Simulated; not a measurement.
# Rb2MoNaF6, r2SCAN: a self-consistent calculation at fixed positions

Program: an electronic-structure code (development build), plane waves with its own PAW datasets. The cell is strained, with displaced atoms. It was generated, and needn't be a real material.

## Input

Lengths are in Å, energies in eV and positions fractional. Keys for the starting density, mixing and convergence are left out.

```yaml
crystal:
  lattice:
    - [0.202895, 3.970196, 4.103626]
    - [4.313183, -0.055534, 4.362055]
    - [4.3682, 4.283642, -0.110551]
  atoms:
    - { symbol: Rb, position: [0.267206, 0.228158, 0.245253] }
    - { symbol: Rb, position: [0.745873, 0.72771, 0.79347] }
    - { symbol: Mo, position: [0.999122, 0.973108, 0.97784] }
    - { symbol: Na, position: [0.466425, 0.540287, 0.480075] }
    - { symbol: F, position: [0.717851, 0.267243, 0.229445] }
    - { symbol: F, position: [0.250927, 0.766962, 0.241732] }
    - { symbol: F, position: [0.251324, 0.756849, 0.776465] }
    - { symbol: F, position: [0.756241, 0.24881, 0.734541] }
    - { symbol: F, position: [0.260345, 0.257463, 0.74966] }
    - { symbol: F, position: [0.767011, 0.773795, 0.217552] }
kpoints:
  mp_grid: { grid: [4, 4, 4], shift: [0.0, 0.0, 0.5] }
magnetization:
  spin_polarized: false
scf:
  occupations: { method: fermi_dirac, width: 0.015 }
  lower_state_search: "off"
hamiltonian:
  pseudopotentials: { kind: paw }
  xc: r2scan
basis:
  ecutwfc: 500
```

## Result

- Free energy: -17878.2320 eV per cell, -1787.8232 eV per atom (its zero depends on the PAW datasets)
- Energy extrapolated to zero smearing: -17878.2187 eV per cell
- Valence electrons: 83
- k-points at the start of the run: 32
- Spin: not polarised

Electrons near each atom are the smooth valence density's integral over a sphere (radii in Å: Rb 1.40, Mo 1.40, Na 1.40, F 0.96). The spheres may overlap, only waves up to 11 Å⁻¹ are summed, and the values aren't ionic charges.

| Atom | Electrons |
|---|---|
| Rb 1 | 7.49 |
| Rb 2 | 7.50 |
| Mo 3 | 13.28 |
| Na 4 | 8.86 |
| F 5 | 6.72 |
| F 6 | 6.77 |
| F 7 | 6.86 |
| F 8 | 6.75 |
| F 9 | 6.72 |
| F 10 | 6.82 |

Long-wave Fourier components of the smooth valence density, as its integral over the cell times exp(-iG·r), in electrons:

| h k l | d, Å | Re | Im |
|---|---|---|---|
| 0 0 1 | 5.064 | 7.90 | 0.32 |
| 0 1 0 | 4.969 | 4.04 | 3.43 |
| 1 1 1 | 4.886 | 2.95 | 2.42 |
| 1 0 0 | 4.580 | 1.14 | -1.64 |
| 1 1 0 | 4.273 | 18.4 | 1.97 |
| 0 1 1 | 4.231 | 18.2 | 3.44 |
| 1 0 1 | 4.137 | 17.3 | 6.25 |
| 0 1 -1 | 3.114 | 11.6 | 2.97 |
| 1 2 1 | 3.067 | 11.2 | 5.79 |
| 1 1 2 | 3.057 | 11.4 | 3.16 |
| 1 0 -1 | 2.950 | 11.5 | -0.09 |
| 1 -1 0 | 2.868 | 10.3 | -1.68 |
| 2 1 1 | 2.848 | 9.53 | 6.70 |
| 1 2 0 | 2.646 | 0.97 | 4.49 |

This state isn't known to be the ground state.
